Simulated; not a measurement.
# Y2Ga2O6, RPBE with spin-orbit coupling: a self-consistent calculation at fixed positions

Program: an electronic-structure code (development build), plane waves with its own PAW datasets. The cell is a known structure type with other elements put in, at an estimated volume. It was generated, and needn't be a real material.

## Input

Lengths are in Å, energies in eV and positions fractional. Keys for the starting density, mixing and convergence are left out.

```yaml
crystal:
  lattice:
    - [1.869414, 3.237916, 0.0]
    - [-1.869414, 3.237916, 0.0]
    - [0.0, 0.0, 10.688171]
  atoms:
    - { symbol: "Y", position: [0.0, 0.0, 0.0] }
    - { symbol: "Y", position: [0.0, 0.0, 0.5] }
    - { symbol: Ga, position: [0.3333, 0.3334, 0.25] }
    - { symbol: Ga, position: [0.6666, 0.6667, 0.75] }
    - { symbol: O, position: [0.0, 0.0, 0.25] }
    - { symbol: O, position: [0.0, 0.0, 0.75] }
    - { symbol: O, position: [0.3333, 0.3334, 0.077] }
    - { symbol: O, position: [0.6666, 0.6667, 0.577] }
    - { symbol: O, position: [0.3333, 0.3334, 0.423] }
    - { symbol: O, position: [0.6667, 0.6667, 0.923] }
kpoints:
  mp_grid: { grid: [6, 6, 2], shift: [0.0, 0.0, 0.0] }
magnetization:
  noncollinear: true
  spin_orbit: true
scf:
  occupations: { method: fermi_dirac, width: 0.1192 }
hamiltonian:
  pseudopotentials: { kind: paw_fr }
  xc: rpbe
basis:
  ecutwfc: 420
```

## Result

- Free energy: -18716.3508 eV per cell, -1871.6351 eV per atom (its zero depends on the PAW datasets)
- Energy extrapolated to zero smearing: -18716.3508 eV per cell
- Valence electrons: 84
- k-points at the start of the run: 40
- Spin: spinor wavefunctions, with every site's spin moment under 0.01 μB

Electrons near each atom are the smooth valence density's integral over a sphere (radii in Å: Y 1.40, Ga 1.40, O 0.95). The spheres may overlap, only waves up to 11 Å⁻¹ are summed, and the values aren't ionic charges.

| Atom | Electrons |
|---|---|
| Y 1 | 8.94 |
| Y 2 | 8.94 |
| Ga 3 | 12.66 |
| Ga 4 | 12.66 |
| O 5 | 5.64 |
| O 6 | 5.64 |
| O 7 | 5.78 |
| O 8 | 5.78 |
| O 9 | 5.78 |
| O 10 | 5.78 |

Long-wave Fourier components of the smooth valence density, as the integral over the cell of the density times exp(-iG·r), in electrons:

| h k l | d, Å | Re | Im |
|---|---|---|---|
| 0 0 2 | 5.344 | -4.22 | 0.00 |
| 1 0 0 | 3.238 | 2.12 | 0.00 |
| 0 1 0 | 3.238 | 2.12 | 0.01 |
| 1 1 0 | 3.238 | 2.12 | 0.00 |
| 1 0 1 | 3.099 | -23.4 | 0.00 |
| 1 0 -1 | 3.099 | 23.4 | 0.01 |
| 0 1 1 | 3.099 | -23.4 | 0.01 |
| 0 1 -1 | 3.099 | 23.4 | -0.01 |
| 1 1 1 | 3.099 | 23.4 | 0.00 |
| 1 1 -1 | 3.099 | -23.4 | 0.00 |
| 1 0 2 | 2.769 | 4.70 | 0.00 |
| 1 0 -2 | 2.769 | 4.70 | 0.00 |
| 0 1 2 | 2.769 | 4.70 | 0.00 |
| 0 1 -2 | 2.769 | 4.70 | 0.00 |

This state isn't known to be the ground state.
